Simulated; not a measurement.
# Sb2B4C8F2, PBE: a self-consistent calculation at fixed positions

Program: an electronic-structure code (development build), plane waves with its own PAW datasets. The cell is a known structure type with other elements put in, at an estimated volume. It was generated, and needn't be a real material.

## Input

Lengths are in Å, energies in eV and positions fractional. Keys for the starting density, mixing and convergence are left out.

```yaml
crystal:
  lattice:
    - [4.266592, 0.0, 0.0]
    - [-1.585336, 5.998964, 0.0]
    - [-0.61441, -0.520741, 6.829455]
  atoms:
    - { symbol: Sb, position: [0.3818, 0.5996, 0.29303] }
    - { symbol: Sb, position: [0.6182, 0.4004, 0.70697] }
    - { symbol: B, position: [0.024, 0.95, 0.288] }
    - { symbol: B, position: [0.976, 0.05, 0.712] }
    - { symbol: C, position: [0.35, 0.967, 0.2961] }
    - { symbol: C, position: [0.65, 0.033, 0.7039] }
    - { symbol: F, position: [0.537, 0.249, 0.0955] }
    - { symbol: F, position: [0.463, 0.751, 0.9045] }
    - { symbol: C, position: [0.826, 0.743, 0.2816] }
    - { symbol: C, position: [0.174, 0.257, 0.7184] }
    - { symbol: B, position: [0.61, 0.172, 0.278] }
    - { symbol: B, position: [0.39, 0.828, 0.722] }
    - { symbol: C, position: [0.581, 0.346, 0.4222] }
    - { symbol: C, position: [0.419, 0.654, 0.5778] }
    - { symbol: C, position: [0.911, 0.13, 0.293] }
    - { symbol: C, position: [0.089, 0.87, 0.707] }
kpoints:
  mp_grid: { grid: [5, 3, 3], shift: [0.5, 0.0, 0.0] }
magnetization:
  spin_polarized: false
scf:
  occupations: { method: fermi_dirac, width: 0.03 }
  lower_state_search: "off"
hamiltonian:
  pseudopotentials: { kind: paw }
  xc: pbe
basis:
  ecutwfc: 420
```

## Result

- Free energy: -17185.8239 eV per cell, -1074.1140 eV per atom (its zero depends on the PAW datasets)
- Energy extrapolated to zero smearing: -17185.8142 eV per cell
- Valence electrons: 88
- k-points at the start of the run: 23
- Spin: not polarised

Electrons near each atom are the smooth valence density's integral over a sphere (radii in Å: Sb 1.40, B 1.15, C 1.06, F 0.96). The spheres may overlap, only waves up to 11 Å⁻¹ are summed, and the values aren't ionic charges.

| Atom | Electrons |
|---|---|
| Sb 1 | 13.77 |
| Sb 2 | 13.77 |
| B 3 | 5.12 |
| B 4 | 5.12 |
| C 5 | 4.15 |
| C 6 | 4.15 |
| F 7 | 6.83 |
| F 8 | 6.83 |
| C 9 | 4.08 |
| C 10 | 4.08 |
| B 11 | 5.43 |
| B 12 | 5.43 |
| C 13 | 4.04 |
| C 14 | 4.04 |
| C 15 | 4.23 |
| C 16 | 4.23 |

Long-wave Fourier components of the smooth valence density, as its integral over the cell times exp(-iG·r), in electrons:

| h k l | d, Å | Re | Im |
|---|---|---|---|
| 0 0 1 | 6.830 | -9.87 | 0.00 |
| 0 1 0 | 5.982 | -6.18 | 0.00 |
| 0 1 -1 | 4.679 | -0.05 | 0.00 |
| 0 1 1 | 4.339 | 7.91 | 0.00 |
| 1 0 0 | 4.102 | -27.8 | 0.00 |
| 1 -1 0 | 3.890 | 3.80 | 0.00 |
| 1 0 -1 | 3.693 | 3.02 | 0.00 |
| 1 -1 -1 | 3.457 | -9.94 | 0.00 |
| 0 0 2 | 3.415 | -29.4 | 0.00 |
| 1 0 1 | 3.363 | -7.53 | 0.00 |
| 1 -1 1 | 3.308 | 1.78 | 0.00 |
| 0 1 -2 | 3.068 | 13.2 | 0.00 |
| 1 1 0 | 3.033 | 26.3 | 0.00 |
| 0 2 0 | 2.991 | -6.75 | 0.00 |

This state isn't known to be the ground state.
